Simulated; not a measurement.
# Tm2Ni2SiC, PBE: a self-consistent calculation at fixed positions

Program: an electronic-structure code (development build), plane waves with its own PAW datasets. The cell is a known structure type with other elements put in, then strained and with its atoms displaced. It was generated, and needn't be a real material.

## Input

Lengths are in Å, energies in eV and positions fractional. Keys for the starting density, mixing and convergence are left out.

```yaml
crystal:
  lattice:
    - [-1.868197, 2.86037, 4.177508]
    - [3.73356, -0.000126, -0.00118]
    - [1.868005, 2.858794, -4.176515]
  atoms:
    - { symbol: Tm, position: [0.318479, 0.800758, 0.716351] }
    - { symbol: Tm, position: [0.692515, 0.178378, 0.290176] }
    - { symbol: Ni, position: [0.782314, 0.475517, 0.813249] }
    - { symbol: Ni, position: [0.211248, 0.549034, 0.183053] }
    - { symbol: Si, position: [0.019113, 0.958216, 0.012212] }
    - { symbol: C, position: [0.47771, 0.475979, 0.489884] }
kpoints:
  mp_grid: { grid: [4, 5, 4], shift: [0.5, 0.5, 0.5] }
magnetization:
  spin_polarized: false
scf:
  occupations: { method: fermi_dirac }
  lower_state_search: "off"
hamiltonian:
  pseudopotentials: { kind: paw }
  xc: pbe
basis:
  ecutwfc: 420
```

## Result

- Free energy: -38389.9019 eV per cell, -6398.3170 eV per atom (its zero depends on the PAW datasets)
- Energy extrapolated to zero smearing: -38389.5371 eV per cell
- Valence electrons: 90
- k-points at the start of the run: 40
- Spin: not polarised

Electrons near each atom are the smooth valence density's integral over a sphere (radii in Å: Tm 1.40, Ni 1.38, Si 1.40, C 1.06). The spheres may overlap, only waves up to 11 Å⁻¹ are summed, and the values aren't ionic charges.

| Atom | Electrons |
|---|---|
| Tm 1 | 21.06 |
| Tm 2 | 21.04 |
| Ni 3 | 18.56 |
| Ni 4 | 19.06 |
| Si 5 | 4.46 |
| C 6 | 4.13 |

Long-wave Fourier components of the smooth valence density, as its integral over the cell times exp(-iG·r), in electrons:

| h k l | d, Å | Re | Im |
|---|---|---|---|
| 1 0 0 | 4.720 | -8.61 | -0.11 |
| 0 0 1 | 4.718 | 3.05 | -0.06 |
| 1 0 -1 | 4.176 | 5.77 | 0.83 |
| 1 -1 -1 | 3.409 | -21.8 | -3.45 |
| 0 1 0 | 3.408 | -16.5 | 3.04 |
| 1 -1 0 | 3.126 | -40.7 | 1.49 |
| 0 1 1 | 3.126 | -33.2 | -0.30 |
| 1 0 1 | 2.860 | 12.1 | -2.08 |
| 2 0 -1 | 2.504 | 23.6 | -1.61 |
| 2 -1 -1 | 2.504 | 18.3 | -3.40 |
| 1 -1 -2 | 2.503 | 18.6 | -2.56 |
| 1 0 -2 | 2.503 | 33.7 | 0.08 |
| 1 1 0 | 2.502 | 22.5 | 1.26 |
| 0 1 -1 | 2.502 | 10.5 | 3.70 |

This state isn't known to be the ground state.
